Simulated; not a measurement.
# SnMnF6, r2SCAN +U: a self-consistent calculation at fixed positions

Program: an electronic-structure code (development build), plane waves with its own PAW datasets. The cell matches entry 1537431 of the Crystallography Open Database, at 0.971 times its volume per atom.

## Input

Lengths are in Å, energies in eV and positions fractional. Keys for the starting density, mixing and convergence are left out.

```yaml
crystal:
  lattice:
    - [2.678431, 4.639171, 0.0]
    - [-2.678431, 4.639171, 0.0]
    - [0.0, -3.092781, 4.665718]
  atoms:
    - { symbol: Sn, position: [0.0, 0.0, 0.0] }
    - { symbol: Mn, position: [0.5, 0.5, 0.5] }
    - { symbol: F, position: [0.421, 0.809, 0.249] }
    - { symbol: F, position: [0.019, 0.421, 0.249] }
    - { symbol: F, position: [0.809, 0.019, 0.249] }
    - { symbol: F, position: [0.579, 0.191, 0.751] }
    - { symbol: F, position: [0.981, 0.579, 0.751] }
    - { symbol: F, position: [0.191, 0.981, 0.751] }
kpoints:
  mp_grid: { grid: [4, 4, 4], shift: [0.0, 0.0, 0.0] }
magnetization:
  spin_polarized: true
scf:
  occupations: { method: fermi_dirac }
hamiltonian:
  pseudopotentials: { kind: paw }
  xc: r2scan
  hubbard:
    projectors: all-electron-ortho-atomic
    sites: [{ species: Mn, l: d, u: 2.4, j: 0.97 }]
    double_counting: amf
basis:
  ecutwfc: 500
```

## Result

- Free energy: -14805.0989 eV per cell, -1850.6374 eV per atom (its zero depends on the PAW datasets)
- Energy extrapolated to zero smearing: -14805.0989 eV per cell
- Valence electrons: 71
- k-points at the start of the run: 14
- Spin: collinear
- Total spin moment of the cell: about 1.0 μB

Electrons near each atom are the smooth valence density's integral over a sphere (radii in Å: Sn 1.40, Mn 1.40, F 0.96). The spheres may overlap, only waves up to 11 Å⁻¹ are summed, and the values aren't ionic charges. The spin moments are the program's own, from other spheres that don't overlap.

| Atom | Electrons | Spin moment, μB |
|---|---|---|
| Sn 1 | 12.50 | 0.00 |
| Mn 2 | 13.31 | 0.91 |
| F 3 | 6.71 | 0.01 |
| F 4 | 6.71 | 0.01 |
| F 5 | 6.71 | 0.01 |
| F 6 | 6.71 | 0.01 |
| F 7 | 6.71 | 0.01 |
| F 8 | 6.71 | 0.01 |

Eigenvalues of the Hubbard occupation matrices (spin up; spin down):

- Mn 2 3d: 0.02 0.02 1.00 1.00 1.00; 0.01 0.04 0.04 1.00 1.00

Long-wave Fourier components of the smooth valence density, as its integral over the cell times exp(-iG·r), in electrons:

| h k l | d, Å | Re | Im |
|---|---|---|---|
| 0 0 1 | 4.666 | -1.55 | 0.00 |
| 1 1 -1 | 4.404 | 4.20 | 0.00 |
| 0 1 0 | 4.404 | 4.20 | 0.00 |
| 1 0 0 | 4.404 | 4.20 | 0.00 |
| 0 1 -1 | 3.867 | 16.7 | 0.00 |
| 1 0 -1 | 3.867 | 16.7 | 0.00 |
| 1 1 0 | 3.867 | 16.7 | 0.00 |
| 1 1 -2 | 2.794 | 20.9 | 0.00 |
| 0 1 1 | 2.794 | 20.9 | 0.00 |
| 1 0 1 | 2.794 | 20.9 | 0.00 |
| 1 2 -1 | 2.678 | 3.18 | 0.00 |
| 2 1 -1 | 2.678 | 3.18 | 0.00 |
| 1 -1 0 | 2.678 | 3.18 | 0.00 |
| 1 1 1 | 2.397 | -6.95 | 0.00 |

This state isn't known to be the ground state.
